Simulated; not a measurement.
# K8H7, PBE: a self-consistent calculation at fixed positions

Program: an electronic-structure code (development build), plane waves with its own PAW datasets. The cell is a crystal's, with a point defect. It was generated, and needn't be a real material.

## Input

Lengths are in Å, energies in eV and positions fractional. Keys for the starting density, mixing and convergence are left out.

```yaml
crystal:
  lattice:
    - [0.037732, 5.898968, 5.875878]
    - [5.877135, -0.009832, 5.923441]
    - [5.858773, 5.928169, 0.008531]
  atoms:
    - { symbol: K, position: [0.011969, 0.983656, 0.010373] }
    - { symbol: K, position: [0.015532, 0.990292, 0.476004] }
    - { symbol: K, position: [0.992048, 0.521947, 0.979944] }
    - { symbol: K, position: [0.001717, 0.5136, 0.477104] }
    - { symbol: K, position: [0.499081, 0.008928, 0.003748] }
    - { symbol: K, position: [0.502546, 0.997354, 0.513311] }
    - { symbol: K, position: [0.494663, 0.510291, 0.983807] }
    - { symbol: K, position: [0.490075, 0.494422, 0.529139] }
    - { symbol: H, position: [0.246293, 0.260559, 0.248734] }
    - { symbol: H, position: [0.25692, 0.256908, 0.765981] }
    - { symbol: H, position: [0.239815, 0.74757, 0.273283] }
    - { symbol: H, position: [0.243535, 0.753066, 0.719024] }
    - { symbol: H, position: [0.733821, 0.260849, 0.771163] }
    - { symbol: H, position: [0.751545, 0.754967, 0.246099] }
    - { symbol: H, position: [0.745959, 0.746264, 0.75928] }
kpoints:
  mp_grid: { grid: [3, 3, 3], shift: [0.0, 0.5, 0.0] }
magnetization:
  spin_polarized: false
scf:
  occupations: { method: fermi_dirac }
  lower_state_search: "off"
hamiltonian:
  pseudopotentials: { kind: paw }
  xc: pbe
basis:
  ecutwfc: 420
```

## Result

- Free energy: -12415.2365 eV per cell, -827.6824 eV per atom (its zero depends on the PAW datasets)
- Energy extrapolated to zero smearing: -12415.1723 eV per cell
- Valence electrons: 79
- k-points at the start of the run: 14
- Spin: not polarised

Electrons near each atom are the smooth valence density's integral over a sphere (radii in Å: K 1.40, H 0.66). The spheres may overlap, only waves up to 11 Å⁻¹ are summed, and the values aren't ionic charges.

| Atom | Electrons |
|---|---|
| K 1 | 7.81 |
| K 2 | 7.83 |
| K 3 | 7.82 |
| K 4 | 7.82 |
| K 5 | 7.82 |
| K 6 | 7.81 |
| K 7 | 7.82 |
| K 8 | 7.83 |
| H 9 | 0.59 |
| H 10 | 0.59 |
| H 11 | 0.60 |
| H 12 | 0.60 |
| H 13 | 0.59 |
| H 14 | 0.59 |
| H 15 | 0.59 |

Long-wave Fourier components of the smooth valence density, as its integral over the cell times exp(-iG·r), in electrons:

| h k l | d, Å | Re | Im |
|---|---|---|---|
| 0 1 0 | 6.827 | -0.15 | 3.88 |
| 1 1 1 | 6.812 | -0.36 | 1.05 |
| 0 0 1 | 6.799 | 0.18 | 1.83 |
| 1 0 0 | 6.754 | -0.09 | -2.68 |
| 1 0 1 | 5.918 | -1.22 | -3.34 |
| 1 1 0 | 5.895 | -1.02 | 2.44 |
| 0 1 1 | 5.849 | 1.09 | -2.84 |
| 0 1 -1 | 4.191 | -1.02 | 2.98 |
| 1 2 1 | 4.172 | 1.08 | -1.28 |
| 1 1 2 | 4.167 | 0.78 | -0.51 |
| 2 1 1 | 4.163 | -0.94 | -1.21 |
| 1 -1 0 | 4.153 | 0.90 | -3.34 |
| 1 0 -1 | 4.132 | 0.98 | 4.89 |
| 1 0 2 | 3.570 | -0.40 | 5.77 |

This state isn't known to be the ground state.
